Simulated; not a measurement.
# F8Na2Au2, PBE: a self-consistent calculation at fixed positions

Program: an electronic-structure code (development build), plane waves with its own PAW datasets. The cell is strained, with displaced atoms. It was generated, and needn't be a real material.

## Input

Lengths are in Å, energies in eV and positions fractional. Keys for the starting density, mixing and convergence are left out.

```yaml
crystal:
  lattice:
    - [-0.009551, 5.44146, -0.165823]
    - [5.471189, -0.009551, -0.088414]
    - [2.813041, 2.870164, -5.519875]
  atoms:
    - { symbol: F, position: [0.7923, 0.304706, 0.74205] }
    - { symbol: F, position: [0.295983, 0.479512, 0.724777] }
    - { symbol: F, position: [0.45373, 0.947622, 0.741537] }
    - { symbol: F, position: [0.963325, 0.805907, 0.72159] }
    - { symbol: F, position: [0.699239, 0.54963, 0.274145] }
    - { symbol: F, position: [0.184897, 0.682169, 0.279864] }
    - { symbol: F, position: [0.035971, 0.184336, 0.261206] }
    - { symbol: F, position: [0.53609, 0.038085, 0.284543] }
    - { symbol: Na, position: [0.250036, 0.249918, 0.494846] }
    - { symbol: Na, position: [0.763488, 0.756172, 0.494335] }
    - { symbol: Au, position: [0.494138, 0.988872, 0.004695] }
    - { symbol: Au, position: [0.008357, 0.504876, 0.993157] }
kpoints:
  mp_grid: { grid: [4, 4, 4], shift: [0.0, 0.0, 0.0] }
magnetization:
  spin_polarized: false
scf:
  occupations: { method: fermi_dirac }
  lower_state_search: "off"
hamiltonian:
  pseudopotentials: { kind: paw }
  xc: pbe
basis:
  ecutwfc: 420
```

## Result

- Free energy: -35736.1363 eV per cell, -2978.0114 eV per atom (its zero depends on the PAW datasets)
- Energy extrapolated to zero smearing: -35736.1361 eV per cell
- Valence electrons: 112
- k-points at the start of the run: 36
- Spin: not polarised

Electrons near each atom are the smooth valence density's integral over a sphere (radii in Å: F 0.96, Na 1.40, Au 1.40). The spheres may overlap, only waves up to 11 Å⁻¹ are summed, and the values aren't ionic charges.

| Atom | Electrons |
|---|---|
| F 1 | 6.72 |
| F 2 | 6.73 |
| F 3 | 6.66 |
| F 4 | 6.67 |
| F 5 | 6.67 |
| F 6 | 6.72 |
| F 7 | 6.67 |
| F 8 | 6.63 |
| Na 9 | 8.35 |
| Na 10 | 8.42 |
| Au 11 | 18.04 |
| Au 12 | 18.08 |

Long-wave Fourier components of the smooth valence density, as the integral over the cell of the density times exp(-iG·r), in electrons:

| h k l | d, Å | Re | Im |
|---|---|---|---|
| 0 0 1 | 5.383 | 8.91 | -0.23 |
| 1 0 1 | 4.971 | 0.04 | -0.53 |
| 0 1 1 | 4.939 | -0.84 | -1.20 |
| 0 1 0 | 4.815 | 0.09 | 3.18 |
| 1 0 0 | 4.740 | 1.12 | -1.46 |
| 1 -1 0 | 3.864 | -24.1 | 0.62 |
| 1 1 1 | 3.846 | -22.4 | -0.80 |
| 1 1 2 | 3.228 | -36.7 | -1.18 |
| 1 -1 1 | 3.169 | -36.7 | -0.75 |
| 1 -1 -1 | 3.110 | -35.8 | 3.48 |
| 1 0 2 | 3.080 | -0.93 | -1.64 |
| 0 1 2 | 3.045 | 0.55 | -0.56 |
| 1 1 0 | 3.039 | -35.1 | 0.73 |
| 0 1 -1 | 2.958 | 0.64 | 1.00 |

This state isn't known to be the ground state.
